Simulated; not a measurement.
# Sb2Tl2Mg2, a composed functional: a self-consistent calculation at fixed positions

Program: an electronic-structure code (development build), plane waves with its own PAW datasets. The cell is a known structure type with other elements put in, then strained and with its atoms displaced. It was generated, and needn't be a real material.

## Input

Lengths are in Å, energies in eV and positions fractional. Keys for the starting density, mixing and convergence are left out.

```yaml
crystal:
  lattice:
    - [4.65006, 0.093541, 0.162741]
    - [0.093541, 4.728253, -0.057783]
    - [0.253675, -0.09007, 7.372859]
  atoms:
    - { symbol: Sb, position: [0.257313, 0.261288, 0.726392] }
    - { symbol: Sb, position: [0.722355, 0.724719, 0.262738] }
    - { symbol: Tl, position: [0.757808, 0.267285, 0.015053] }
    - { symbol: Tl, position: [0.253421, 0.769143, 0.981953] }
    - { symbol: Mg, position: [0.255758, 0.28583, 0.345927] }
    - { symbol: Mg, position: [0.716089, 0.71744, 0.676661] }
kpoints:
  mp_grid: { grid: [4, 4, 3], shift: [0.0, 0.0, 0.0] }
magnetization:
  spin_polarized: false
scf:
  occupations: { method: tetrahedron }
  lower_state_search: "off"
hamiltonian:
  pseudopotentials: { kind: paw }
  xc:
    exchange: { pbe: { weight: 1.0, kappa: 0.947, mu: 0.2 } }
    correlation: pbe
basis:
  ecutwfc: 420
```

## Result

- Free energy: -39612.8947 eV per cell, -6602.1491 eV per atom (its zero depends on the PAW datasets)
- Valence electrons: 76
- k-points at the start of the run: 26
- Spin: not polarised

Electrons near each atom are the smooth valence density's integral over a sphere (radii in Å: Sb 1.40, Tl 1.40, Mg 1.40). The spheres may overlap, only waves up to 11 Å⁻¹ are summed, and the values aren't ionic charges.

| Atom | Electrons |
|---|---|
| Sb 1 | 13.13 |
| Sb 2 | 13.12 |
| Tl 3 | 11.40 |
| Tl 4 | 11.39 |
| Mg 5 | 8.75 |
| Mg 6 | 8.74 |

Long-wave Fourier components of the smooth valence density, as its integral over the cell times exp(-iG·r), in electrons:

| h k l | d, Å | Re | Im |
|---|---|---|---|
| 0 0 1 | 7.358 | 10.5 | 0.78 |
| 0 1 0 | 4.724 | -6.16 | -0.10 |
| 1 0 0 | 4.639 | -4.38 | -0.36 |
| 1 0 1 | 4.054 | 11.4 | 1.87 |
| 0 1 -1 | 4.024 | -4.32 | 0.48 |
| 0 1 1 | 3.928 | 8.38 | 2.81 |
| 1 0 -1 | 3.805 | -8.10 | 1.74 |
| 0 0 2 | 3.679 | -11.0 | -0.01 |
| 1 1 0 | 3.380 | -17.3 | -5.43 |
| 1 -1 0 | 3.244 | 18.3 | 0.63 |
| 1 1 1 | 3.110 | 23.1 | -2.20 |
| 1 -1 1 | 3.045 | -22.1 | -1.51 |
| 1 1 -1 | 3.035 | 22.3 | -1.36 |
| 1 0 2 | 2.986 | 14.0 | -1.03 |

This state isn't known to be the ground state.
